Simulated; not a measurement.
# Cs2AgGe4, PBEsol: a self-consistent calculation at fixed positions

Program: an electronic-structure code (development build), plane waves with its own PAW datasets. The cell is a known structure type with other elements put in, then strained and with its atoms displaced. It was generated, and needn't be a real material.

## Input

Lengths are in Å, energies in eV and positions fractional. Keys for the starting density, mixing and convergence are left out.

```yaml
crystal:
  lattice:
    - [-0.006714, 5.048873, -0.007956]
    - [5.042044, -0.006714, 0.0016]
    - [2.515098, 2.533845, -8.101157]
  atoms:
    - { symbol: Cs, position: [0.37901, 0.380272, 0.303047] }
    - { symbol: Cs, position: [0.659974, 0.629849, 0.705652] }
    - { symbol: Ag, position: [0.013815, 0.987155, 0.987563] }
    - { symbol: Ge, position: [0.127805, 0.146944, 0.700358] }
    - { symbol: Ge, position: [0.834981, 0.86108, 0.30361] }
    - { symbol: Ge, position: [0.538959, 0.014663, 0.996163] }
    - { symbol: Ge, position: [0.976199, 0.497023, 0.027757] }
kpoints:
  mp_grid: { grid: [4, 4, 3], shift: [0.5, 0.5, 0.0] }
magnetization:
  spin_polarized: false
scf:
  occupations: { method: fermi_dirac, width: 0.0627 }
  lower_state_search: "off"
hamiltonian:
  pseudopotentials: { kind: paw }
  xc: pbesol
basis:
  ecutwfc: 420
```

## Result

- Free energy: -35703.3656 eV per cell, -5100.4808 eV per atom (its zero depends on the PAW datasets)
- Energy extrapolated to zero smearing: -35703.3218 eV per cell
- Valence electrons: 93
- k-points at the start of the run: 24
- Spin: not polarised

Electrons near each atom are the smooth valence density's integral over a sphere (radii in Å: Cs 1.40, Ag 1.40, Ge 1.40). The spheres may overlap, only waves up to 11 Å⁻¹ are summed, and the values aren't ionic charges.

| Atom | Electrons |
|---|---|
| Cs 1 | 6.72 |
| Cs 2 | 6.72 |
| Ag 3 | 18.52 |
| Ge 4 | 12.80 |
| Ge 5 | 12.64 |
| Ge 6 | 12.77 |
| Ge 7 | 12.75 |

Long-wave Fourier components of the smooth valence density, as its integral over the cell times exp(-iG·r), in electrons:

| h k l | d, Å | Re | Im |
|---|---|---|---|
| 0 0 1 | 8.098 | 30.9 | -0.35 |
| 1 0 1 | 4.824 | 23.4 | 4.47 |
| 1 0 0 | 4.816 | 23.2 | 5.80 |
| 0 1 0 | 4.815 | 22.6 | -0.18 |
| 0 1 1 | 4.813 | 23.5 | 3.40 |
| 0 0 2 | 4.049 | 10.8 | -0.05 |
| 1 0 2 | 3.693 | 1.74 | -2.36 |
| 0 1 -1 | 3.686 | 1.74 | -3.05 |
| 0 1 2 | 3.684 | 2.01 | 6.68 |
| 1 0 -1 | 3.682 | 1.57 | 0.55 |
| 1 -1 0 | 3.572 | 21.8 | 0.17 |
| 1 1 1 | 3.563 | 22.1 | 4.62 |
| 1 -1 1 | 3.272 | -14.2 | -0.08 |
| 1 -1 -1 | 3.265 | -16.1 | -5.46 |

This state isn't known to be the ground state.
